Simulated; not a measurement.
# ZrInAu2, PBE: a self-consistent calculation at fixed positions

Program: an electronic-structure code (development build), plane waves with its own PAW datasets. The cell is strained, with displaced atoms. It was generated, and needn't be a real material.

## Input

Lengths are in Å, energies in eV and positions fractional. Keys for the starting density, mixing and convergence are left out.

```yaml
crystal:
  lattice:
    - [-0.108733, 3.119397, 3.328383]
    - [3.486925, -0.191531, 3.411181]
    - [3.359653, 3.074922, -0.064258]
  atoms:
    - { symbol: Zr, position: [0.563022, 0.478572, 0.458394] }
    - { symbol: In, position: [0.042943, 0.071013, 0.875617] }
    - { symbol: Au, position: [0.198626, 0.25917, 0.257221] }
    - { symbol: Au, position: [0.80185, 0.799381, 0.737617] }
kpoints:
  mp_grid: { grid: [5, 5, 5], shift: [0.5, 0.0, 0.5] }
magnetization:
  spin_polarized: false
scf:
  occupations: { method: fermi_dirac }
  lower_state_search: "off"
hamiltonian:
  pseudopotentials: { kind: paw }
  xc: pbe
basis:
  ecutwfc: 420
```

## Result

- Free energy: -36080.0212 eV per cell, -9020.0053 eV per atom (its zero depends on the PAW datasets)
- Energy extrapolated to zero smearing: -36079.9954 eV per cell
- Valence electrons: 63
- k-points at the start of the run: 63
- Spin: not polarised

Electrons near each atom are the smooth valence density's integral over a sphere (radii in Å: Zr 1.40, In 1.40, Au 1.40). The spheres may overlap, only waves up to 11 Å⁻¹ are summed, and the values aren't ionic charges.

| Atom | Electrons |
|---|---|
| Zr 1 | 10.15 |
| In 2 | 11.89 |
| Au 3 | 18.21 |
| Au 4 | 18.09 |

Long-wave Fourier components of the smooth valence density, as its integral over the cell times exp(-iG·r), in electrons:

| h k l | d, Å | Re | Im |
|---|---|---|---|
| 0 1 0 | 4.027 | 4.24 | -5.78 |
| 1 0 0 | 3.892 | 10.8 | 0.54 |
| 0 0 1 | 3.826 | -2.53 | 4.43 |
| 1 1 1 | 3.723 | -8.67 | 2.33 |
| 0 1 1 | 3.471 | -11.5 | 9.92 |
| 1 1 0 | 3.399 | -10.1 | -2.92 |
| 1 0 1 | 3.185 | -10.7 | 2.67 |
| 1 -1 0 | 2.434 | 27.8 | 2.20 |
| 1 2 1 | 2.432 | 25.3 | -7.31 |
| 1 0 -1 | 2.425 | 23.7 | -8.20 |
| 0 1 -1 | 2.377 | 23.7 | -9.63 |
| 2 1 1 | 2.274 | 21.8 | -4.84 |
| 1 1 2 | 2.268 | 23.4 | 2.72 |
| 0 2 1 | 2.127 | -0.68 | -1.40 |

This state isn't known to be the ground state.
